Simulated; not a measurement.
# Ca2, r2SCAN: a self-consistent calculation at fixed positions

Program: an electronic-structure code (development build), plane waves with its own PAW datasets. The system is an isolated atom, molecule or cluster in a periodic box.

## Input

Lengths are in Å, energies in eV and positions fractional. Keys for the starting density, mixing and convergence are left out.

```yaml
crystal:
  lattice:
    - [11.158142, 0.0, 0.0]
    - [0.0, 13.014446, 0.0]
    - [0.0, 0.0, 10.407313]
  atoms:
    - { symbol: Ca, position: [0.601758, 0.434023, 0.988626] }
    - { symbol: Ca, position: [0.430474, 0.679627, 0.975898] }
kpoints:
  mp_grid: { grid: [1, 1, 1], shift: [0.0, 0.0, 0.0] }
magnetization:
  spin_polarized: false
scf:
  occupations: { method: fermi_dirac }
  lower_state_search: "off"
hamiltonian:
  pseudopotentials: { kind: paw }
  xc: r2scan
basis:
  ecutwfc: 500
```

## Result

- Free energy: -3639.3707 eV per cell, -1819.6854 eV per atom (its zero depends on the PAW datasets)
- Energy extrapolated to zero smearing: -3639.3529 eV per cell
- Valence electrons: 20
- k-points at the start of the run: 1
- Spin: not polarised

Electrons near each atom are the smooth valence density's integral over a sphere (radii in Å: Ca 1.40). The spheres may overlap, only waves up to 11 Å⁻¹ are summed, and the values aren't ionic charges.

| Atom | Electrons |
|---|---|
| Ca 1 | 8.21 |
| Ca 2 | 8.21 |

Long-wave Fourier components of the smooth valence density, as its integral over the cell times exp(-iG·r), in electrons:

| h k l | d, Å | Re | Im |
|---|---|---|---|
| 0 1 0 | 13.014 | -12.7 | 4.73 |
| 1 0 0 | 11.158 | -15.9 | 1.62 |
| 0 0 1 | 10.407 | 18.3 | 2.05 |
| 1 1 0 | 8.471 | 15.6 | -7.67 |
| 1 -1 0 | 8.471 | 4.39 | 1.15 |
| 0 1 1 | 8.128 | -12.7 | 3.19 |
| 0 1 -1 | 8.128 | -10.8 | 5.48 |
| 1 0 1 | 7.611 | -14.5 | -0.15 |
| 1 0 -1 | 7.611 | -14.9 | 3.22 |
| 1 1 1 | 6.570 | 15.4 | -5.57 |
| 1 1 -1 | 6.570 | 13.5 | -8.67 |
| 1 -1 1 | 6.570 | 3.43 | 1.32 |
| 1 -1 -1 | 6.570 | 4.90 | 0.71 |
| 0 2 0 | 6.507 | 0.35 | -0.30 |

This state isn't known to be the ground state.
